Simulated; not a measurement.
# C4O4, Hartree-Fock: a self-consistent calculation at fixed positions

Program: an electronic-structure code (development build), plane waves with its own PAW datasets. The cell is strained, with displaced atoms. It was generated, and needn't be a real material.

## Input

Lengths are in Å, energies in eV and positions fractional. Keys for the starting density, mixing and convergence are left out.

```yaml
crystal:
  lattice:
    - [5.60355247, 0.00398231, 0.00435422]
    - [0.00398231, 5.7075081, 0.03185352]
    - [0.00435422, 0.03185352, 5.6431938]
  atoms:
    - { symbol: C, position: [0.94826526, 0.932117, 0.94984328] }
    - { symbol: C, position: [0.5407056, 0.05664698, 0.47406405] }
    - { symbol: C, position: [0.42662055, 0.53035914, 0.02173578] }
    - { symbol: C, position: [0.0538532, 0.46192479, 0.54629068] }
    - { symbol: O, position: [0.06406163, 0.07366181, 0.06413415] }
    - { symbol: O, position: [0.42135732, 0.9256457, 0.56019682] }
    - { symbol: O, position: [0.5927841, 0.43438689, 0.94633731] }
    - { symbol: O, position: [0.9109827, 0.55027053, 0.43092288] }
kpoints:
  mp_grid: { grid: [2, 2, 2], shift: [0, 0, 0] }
magnetization:
  spin_polarized: false
scf:
  occupations: { method: fermi_dirac, width: 0.1325 }
hamiltonian:
  pseudopotentials: { kind: paw }
  xc: hf
basis:
  ecutwfc: 420
```

## Result

The hybrid ran on the mesh above. Its free energy and density were then corrected to a 3×3×3 mesh, by adding the change that a PBE run showed between the two meshes.

- Free energy: -3215.5149 eV per cell, -401.9394 eV per atom (its zero depends on the PAW datasets)
- Valence electrons: 40
- k-points at the start of the run: 8
- Spin: not polarised

Electrons near each atom are the smooth valence density's integral over a sphere (radii in Å: C 1.06, O 0.95). The spheres may overlap, only waves up to 11 Å⁻¹ are summed, and the values aren't ionic charges.

| Atom | Electrons |
|---|---|
| C 1 | 4.15 |
| C 2 | 4.80 |
| C 3 | 4.50 |
| C 4 | 4.59 |
| O 5 | 5.91 |
| O 6 | 6.11 |
| O 7 | 6.02 |
| O 8 | 6.05 |

Long-wave Fourier components of the smooth valence density, as its integral over the cell times exp(-iG·r), in electrons:

| h k l | d, Å | Re | Im |
|---|---|---|---|
| 0 1 0 | 5.707 | -0.87 | -0.47 |
| 0 0 1 | 5.643 | 0.12 | 0.32 |
| 1 0 0 | 5.604 | 0.40 | 0.52 |
| 0 1 1 | 4.035 | -1.08 | -4.01 |
| 1 1 0 | 4.001 | 0.12 | -5.58 |
| 1 -1 0 | 3.996 | -0.70 | -5.33 |
| 0 1 -1 | 3.990 | 0.31 | -4.59 |
| 1 0 1 | 3.979 | 1.06 | -4.00 |
| 1 0 -1 | 3.973 | 0.49 | 4.68 |
| 1 1 1 | 3.278 | 20.8 | 1.89 |
| 1 -1 -1 | 3.271 | 21.7 | 1.06 |
| 1 -1 1 | 3.251 | 21.1 | -0.78 |
| 1 1 -1 | 3.250 | 21.5 | 0.21 |
| 0 2 0 | 2.854 | 17.5 | 0.94 |

This state isn't known to be the ground state.
